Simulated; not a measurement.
# NdO2, a composed functional: a self-consistent calculation at fixed positions

Program: an electronic-structure code (development build), plane waves with its own PAW datasets. The cell is a crystal's, with a point defect. It was generated, and needn't be a real material.

## Input

Lengths are in Å, energies in eV and positions fractional. Keys for the starting density, mixing and convergence are left out.

```yaml
crystal:
  lattice:
    - [3.241418, 0.028438, 0.012223]
    - [-1.596081, 2.874982, 0.024712]
    - [0.004519, -1.865163, 5.571865]
  atoms:
    - { symbol: Nd, position: [0.488837, 0.971926, 0.461965] }
    - { symbol: O, position: [0.229463, 0.511193, 0.733231] }
    - { symbol: O, position: [0.743399, 0.497855, 0.23641] }
kpoints:
  mp_grid: { grid: [6, 7, 3], shift: [0.5, 0.5, 0.5] }
magnetization:
  spin_polarized: false
scf:
  occupations: { method: fermi_dirac, width: 0.0199 }
  lower_state_search: "off"
hamiltonian:
  pseudopotentials: { kind: paw }
  xc: { exchange: { pbe: 0.61, rpbe: 0.39 }, correlation: lyp }
basis:
  ecutwfc: 420
```

## Result

- Free energy: -8466.7749 eV per cell, -2822.2583 eV per atom (its zero depends on the PAW datasets)
- Energy extrapolated to zero smearing: -8466.7664 eV per cell
- Valence electrons: 26
- k-points at the start of the run: 63
- Spin: not polarised

Electrons near each atom are the smooth valence density's integral over a sphere (radii in Å: Nd 1.40, O 0.95). The spheres may overlap, only waves up to 11 Å⁻¹ are summed, and the values aren't ionic charges.

| Atom | Electrons |
|---|---|
| Nd 1 | 11.69 |
| O 2 | 5.48 |
| O 3 | 5.60 |

Long-wave Fourier components of the smooth valence density, as its integral over the cell times exp(-iG·r), in electrons:

| h k l | d, Å | Re | Im |
|---|---|---|---|
| 0 0 1 | 5.591 | -10.4 | -2.51 |
| 0 1 -1 | 2.836 | -5.54 | 0.28 |
| 1 0 0 | 2.815 | -5.56 | -0.34 |
| 0 0 2 | 2.796 | -2.97 | 1.17 |
| 1 -1 0 | 2.769 | -6.49 | 0.51 |
| 0 1 0 | 2.749 | -2.73 | 1.25 |
| 1 0 -1 | 2.683 | -2.75 | -0.85 |
| 1 -1 1 | 2.658 | -2.51 | -0.97 |
| 1 0 1 | 2.374 | 11.6 | 2.73 |
| 0 1 -2 | 2.355 | 11.4 | -2.95 |
| 1 -1 -1 | 2.337 | 11.4 | -1.38 |
| 0 1 1 | 2.212 | -3.71 | -1.57 |
| 1 0 -2 | 2.153 | -3.44 | 1.44 |
| 1 -1 2 | 2.148 | -2.69 | -1.05 |

This state isn't known to be the ground state.
